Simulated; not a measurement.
# Cu4Sr4O8, PBE +U: a self-consistent calculation at fixed positions

Program: an electronic-structure code (development build), plane waves with its own PAW datasets. The cell is a known structure type with other elements put in, then strained and with its atoms displaced. It was generated, and needn't be a real material.

## Input

Lengths are in Å, energies in eV and positions fractional. Keys for the starting density, mixing and convergence are left out.

```yaml
crystal:
  lattice:
    - [5.419432, 3.138243, 0.010494]
    - [-1.802347, 3.13109, -0.004774]
    - [1.834934, 3.130845, 12.681736]
  atoms:
    - { symbol: Cu, position: [0.036885, 0.380132, 0.250558], spin: 1.0 }
    - { symbol: Cu, position: [0.543667, 0.86723, 0.249216], spin: 1.0 }
    - { symbol: Cu, position: [0.463394, 0.124484, 0.750402], spin: 1.0 }
    - { symbol: Cu, position: [0.963758, 0.624308, 0.747283], spin: 1.0 }
    - { symbol: Sr, position: [0.003622, 0.001052, 0.001713] }
    - { symbol: Sr, position: [0.506409, 0.491171, 0.000808] }
    - { symbol: Sr, position: [0.247476, 0.25689, 0.496877] }
    - { symbol: Sr, position: [0.757073, 0.744143, 0.498877] }
    - { symbol: O, position: [0.123781, 0.452903, 0.079371] }
    - { symbol: O, position: [0.625195, 0.956183, 0.081038] }
    - { symbol: O, position: [0.040256, 0.708488, 0.58607] }
    - { symbol: O, position: [0.542788, 0.206722, 0.581472] }
    - { symbol: O, position: [0.451431, 0.792988, 0.418603] }
    - { symbol: O, position: [0.959449, 0.297851, 0.415483] }
    - { symbol: O, position: [0.372965, 0.029942, 0.918339] }
    - { symbol: O, position: [0.871358, 0.548161, 0.91717] }
kpoints:
  mp_grid: { grid: [3, 5, 2], shift: [0.0, 0.0, 0.0] }
magnetization:
  spin_polarized: true
scf:
  occupations: { method: fermi_dirac, width: 0.013 }
hamiltonian:
  pseudopotentials: { kind: paw }
  xc: pbe
  hubbard:
    sites: [{ species: Cu, l: d, u_eff: 4.41 }]
    projectors: all-electron-ortho-atomic
basis:
  ecutwfc: 420
```

## Result

- Free energy: -45211.8899 eV per cell, -2825.7431 eV per atom (its zero depends on the PAW datasets)
- Energy extrapolated to zero smearing: -45211.8850 eV per cell
- Valence electrons: 164
- k-points at the start of the run: 16
- Spin: collinear
- Total spin moment of the cell: about 4.0 μB

Electrons near each atom are the smooth valence density's integral over a sphere (radii in Å: Cu 1.40, Sr 1.40, O 0.95). The spheres may overlap, only waves up to 11 Å⁻¹ are summed, and the values aren't ionic charges. The spin moments are the program's own, from other spheres that don't overlap.

| Atom | Electrons | Spin moment, μB |
|---|---|---|
| Cu 1 | 18.14 | 0.09 |
| Cu 2 | 18.13 | 0.09 |
| Cu 3 | 18.12 | 0.11 |
| Cu 4 | 18.19 | 0.12 |
| Sr 5 | 8.38 | 0.03 |
| Sr 6 | 8.38 | 0.03 |
| Sr 7 | 8.37 | 0.03 |
| Sr 8 | 8.36 | 0.03 |
| O 9 | 5.55 | 0.41 |
| O 10 | 5.56 | 0.40 |
| O 11 | 5.55 | 0.39 |
| O 12 | 5.52 | 0.45 |
| O 13 | 5.54 | 0.41 |
| O 14 | 5.57 | 0.36 |
| O 15 | 5.54 | 0.43 |
| O 16 | 5.53 | 0.45 |

Long-wave Fourier components of the smooth valence density, as its integral over the cell times exp(-iG·r), in electrons:

| h k l | d, Å | Re | Im |
|---|---|---|---|
| 0 0 1 | 12.679 | -0.09 | -0.22 |
| 0 0 2 | 6.339 | -14.8 | -0.29 |
| 1 0 1 | 6.085 | -0.35 | 0.11 |
| 1 0 0 | 6.075 | 0.78 | 0.70 |
| 1 0 2 | 5.040 | 0.53 | -1.13 |
| 1 0 -1 | 5.024 | -1.41 | 0.46 |
| 0 0 3 | 4.226 | 1.53 | -0.82 |
| 1 0 3 | 3.948 | 0.45 | -0.06 |
| 1 0 -2 | 3.935 | -0.73 | -0.26 |
| 0 1 0 | 3.578 | -1.27 | 1.03 |
| 0 1 1 | 3.575 | 1.27 | 0.82 |
| 0 1 -1 | 3.325 | 0.59 | -1.02 |
| 0 1 2 | 3.319 | 0.98 | -1.01 |
| 0 0 4 | 3.170 | 61.9 | 1.06 |

This state isn't known to be the ground state.
